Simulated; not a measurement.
# NiSr15O16, PBE +U: a self-consistent calculation at fixed positions

Program: an electronic-structure code (development build), plane waves with its own PAW datasets. The cell is a crystal's, with a point defect. It was generated, and needn't be a real material.

## Input

Lengths are in Å, energies in eV and positions fractional. Keys for the starting density, mixing and convergence are left out.

```yaml
crystal:
  lattice:
    - [-5.12282821, 5.12282821, 5.12282821]
    - [5.12282821, -5.12282821, 5.12282821]
    - [5.12282821, 5.12282821, -5.12282821]
  atoms:
    - { symbol: Ni, position: [0.0, 0.0, 0.0], spin: 3.0 }
    - { symbol: Sr, position: [0.0, 0.25, 0.75] }
    - { symbol: Sr, position: [0.0, 0.5, 0.5] }
    - { symbol: Sr, position: [0.0, 0.75, 0.25] }
    - { symbol: Sr, position: [0.25, 0.0, 0.75] }
    - { symbol: Sr, position: [0.25, 0.25, 0.5] }
    - { symbol: Sr, position: [0.25, 0.5, 0.25] }
    - { symbol: Sr, position: [0.25, 0.75, 0.0] }
    - { symbol: Sr, position: [0.5, 0.0, 0.5] }
    - { symbol: Sr, position: [0.5, 0.25, 0.25] }
    - { symbol: Sr, position: [0.5, 0.5, 0.0] }
    - { symbol: Sr, position: [0.5, 0.75, 0.75] }
    - { symbol: Sr, position: [0.75, 0.0, 0.25] }
    - { symbol: Sr, position: [0.75, 0.25, 0.0] }
    - { symbol: Sr, position: [0.75, 0.5, 0.75] }
    - { symbol: Sr, position: [0.75, 0.75, 0.5] }
    - { symbol: O, position: [0.5, 0.5, 0.5] }
    - { symbol: O, position: [0.5, 0.75, 0.25] }
    - { symbol: O, position: [0.5, 0.0, 0.0] }
    - { symbol: O, position: [0.5, 0.25, 0.75] }
    - { symbol: O, position: [0.75, 0.5, 0.25] }
    - { symbol: O, position: [0.75, 0.75, 0.0] }
    - { symbol: O, position: [0.75, 0.0, 0.75] }
    - { symbol: O, position: [0.75, 0.25, 0.5] }
    - { symbol: O, position: [0.0, 0.5, 0.0] }
    - { symbol: O, position: [0.0, 0.75, 0.75] }
    - { symbol: O, position: [0.0, 0.0, 0.5] }
    - { symbol: O, position: [0.0, 0.25, 0.25] }
    - { symbol: O, position: [0.25, 0.5, 0.75] }
    - { symbol: O, position: [0.25, 0.75, 0.5] }
    - { symbol: O, position: [0.25, 0.0, 0.25] }
    - { symbol: O, position: [0.25, 0.25, 0.0] }
kpoints:
  mp_grid: { grid: [3, 3, 3], shift: [0.0, 0.0, 0.0] }
magnetization:
  spin_polarized: true
scf:
  occupations: { method: fermi_dirac }
hamiltonian:
  pseudopotentials: { kind: paw }
  xc: pbe
  hubbard:
    projectors: all-electron-ortho-atomic
    sites: [{ species: Ni, l: d, u_eff: 4.23 }]
basis:
  ecutwfc: 420
total_charge: 1
```

## Result

- Free energy: -68130.7182 eV per cell, -2129.0849 eV per atom (its zero depends on the PAW datasets)
- Energy extrapolated to zero smearing: -68130.5323 eV per cell
- Valence electrons: 263
- k-points at the start of the run: 4
- Spin: collinear

Electrons near each atom are the smooth valence density's integral over a sphere (radii in Å: Ni 1.38, Sr 1.40, O 0.95). The spheres may overlap, only waves up to 11 Å⁻¹ are summed, and the values aren't ionic charges. The spin moments are the program's own, from other spheres that don't overlap.

| Atom | Electrons | Spin moment, μB |
|---|---|---|
| Ni 1 | 16.58 | 1.69 |
| Sr 2 | 8.15 | 0.00 |
| Sr 3 | 8.14 | 0.00 |
| Sr 4 | 8.15 | 0.00 |
| Sr 5 | 8.15 | 0.00 |
| Sr 6 | 8.15 | 0.00 |
| Sr 7 | 8.15 | 0.00 |
| Sr 8 | 8.15 | 0.00 |
| Sr 9 | 8.14 | 0.00 |
| Sr 10 | 8.15 | 0.00 |
| Sr 11 | 8.14 | 0.00 |
| Sr 12 | 8.15 | 0.00 |
| Sr 13 | 8.15 | 0.00 |
| Sr 14 | 8.15 | 0.00 |
| Sr 15 | 8.15 | 0.00 |
| Sr 16 | 8.15 | 0.00 |
| O 17 | 5.62 | 0.00 |
| O 18 | 5.62 | 0.01 |
| O 19 | 5.62 | 0.00 |
| O 20 | 5.62 | 0.01 |
| O 21 | 5.62 | 0.01 |
| O 22 | 5.58 | 0.05 |
| O 23 | 5.58 | 0.05 |
| O 24 | 5.62 | 0.01 |
| O 25 | 5.62 | 0.00 |
| O 26 | 5.58 | 0.05 |
| O 27 | 5.62 | 0.00 |
| O 28 | 5.58 | 0.05 |
| O 29 | 5.62 | 0.01 |
| O 30 | 5.62 | 0.01 |
| O 31 | 5.58 | 0.05 |
| O 32 | 5.58 | 0.05 |

Eigenvalues of the Hubbard occupation matrices (spin up; spin down):

- Ni 1 3d: 1.00 1.00 1.00 1.00 1.00; 0.17 0.17 1.00 1.00 1.00

Long-wave Fourier components of the smooth valence density, as its integral over the cell times exp(-iG·r), in electrons:

| h k l | d, Å | Re | Im |
|---|---|---|---|
| 0 0 1 | 7.245 | 8.42 | 0.00 |
| 0 1 0 | 7.245 | 8.42 | 0.00 |
| 0 1 -1 | 7.245 | 8.42 | 0.00 |
| 1 0 0 | 7.245 | 8.42 | 0.00 |
| 1 0 -1 | 7.245 | 8.42 | 0.00 |
| 1 -1 0 | 7.245 | 8.42 | 0.00 |
| 1 1 -1 | 5.123 | 8.55 | 0.00 |
| 1 -1 1 | 5.123 | 8.55 | 0.00 |
| 1 -1 -1 | 5.123 | 8.55 | 0.00 |
| 0 1 1 | 4.183 | 8.78 | 0.00 |
| 0 1 -2 | 4.183 | 8.78 | 0.00 |
| 0 2 -1 | 4.183 | 8.78 | 0.00 |
| 1 0 1 | 4.183 | 8.78 | 0.00 |
| 1 0 -2 | 4.183 | 8.78 | 0.00 |

This state isn't known to be the ground state.
